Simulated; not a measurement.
# Cu2CdSnS4, PBE: a self-consistent calculation at fixed positions

Program: an electronic-structure code (development build), plane waves with its own PAW datasets. The cell is disordered. It was generated, and needn't be a real material.

## Input

Lengths are in Å, energies in eV and positions fractional. Keys for the starting density, mixing and convergence are left out.

```yaml
crystal:
  lattice:
    - [5.280511, 0.758691, 0.472927]
    - [-0.211079, 6.02957, 0.153404]
    - [-0.435449, 0.85846, 5.6995]
  atoms:
    - { symbol: Cu, position: [0.841574, 0.210985, 0.604607] }
    - { symbol: Cu, position: [0.557666, 0.587178, 0.188829] }
    - { symbol: Cd, position: [0.332828, 0.288546, 0.881091] }
    - { symbol: Sn, position: [0.811748, 0.024672, 0.145392] }
    - { symbol: S, position: [0.35651, 0.177844, 0.408809] }
    - { symbol: S, position: [0.885644, 0.611034, 0.794751] }
    - { symbol: S, position: [0.36413, 0.836333, 0.762796] }
    - { symbol: S, position: [0.057697, 0.556211, 0.295232] }
kpoints:
  mp_grid: { grid: [4, 3, 3], shift: [0.0, 0.5, 0.0] }
magnetization:
  spin_polarized: false
scf:
  occupations: { method: fermi_dirac }
  lower_state_search: "off"
hamiltonian:
  pseudopotentials: { kind: paw }
  xc: pbe
basis:
  ecutwfc: 420
```

## Result

- Free energy: -31133.0920 eV per cell, -3891.6365 eV per atom (its zero depends on the PAW datasets)
- Energy extrapolated to zero smearing: -31133.0051 eV per cell
- Valence electrons: 96
- k-points at the start of the run: 19
- Spin: not polarised

Electrons near each atom are the smooth valence density's integral over a sphere (radii in Å: Cu 1.40, Cd 1.40, Sn 1.40, S 1.32). The spheres may overlap, only waves up to 11 Å⁻¹ are summed, and the values aren't ionic charges.

| Atom | Electrons |
|---|---|
| Cu 1 | 17.99 |
| Cu 2 | 18.03 |
| Cd 3 | 18.55 |
| Sn 4 | 11.96 |
| S 5 | 5.05 |
| S 6 | 4.92 |
| S 7 | 4.95 |
| S 8 | 5.01 |

Long-wave Fourier components of the smooth valence density, as its integral over the cell times exp(-iG·r), in electrons:

| h k l | d, Å | Re | Im |
|---|---|---|---|
| 0 1 0 | 5.908 | -7.00 | -22.2 |
| 0 0 1 | 5.689 | 9.10 | -0.52 |
| 1 0 0 | 5.323 | -9.12 | 10.4 |
| 0 1 1 | 4.508 | 14.5 | 13.6 |
| 1 1 0 | 4.179 | 9.75 | 1.10 |
| 1 0 1 | 3.916 | -3.47 | -0.44 |
| 1 0 -1 | 3.858 | -25.2 | -18.9 |
| 0 1 -1 | 3.783 | -26.2 | 0.14 |
| 1 -1 0 | 3.763 | 15.5 | 13.5 |
| 1 1 1 | 3.607 | -13.8 | 1.30 |
| 1 -1 -1 | 3.294 | 18.3 | 9.59 |
| 1 1 -1 | 3.171 | -6.32 | 18.0 |
| 1 -1 1 | 3.003 | 28.7 | -17.1 |
| 0 2 0 | 2.954 | -10.7 | -19.7 |

This state isn't known to be the ground state.
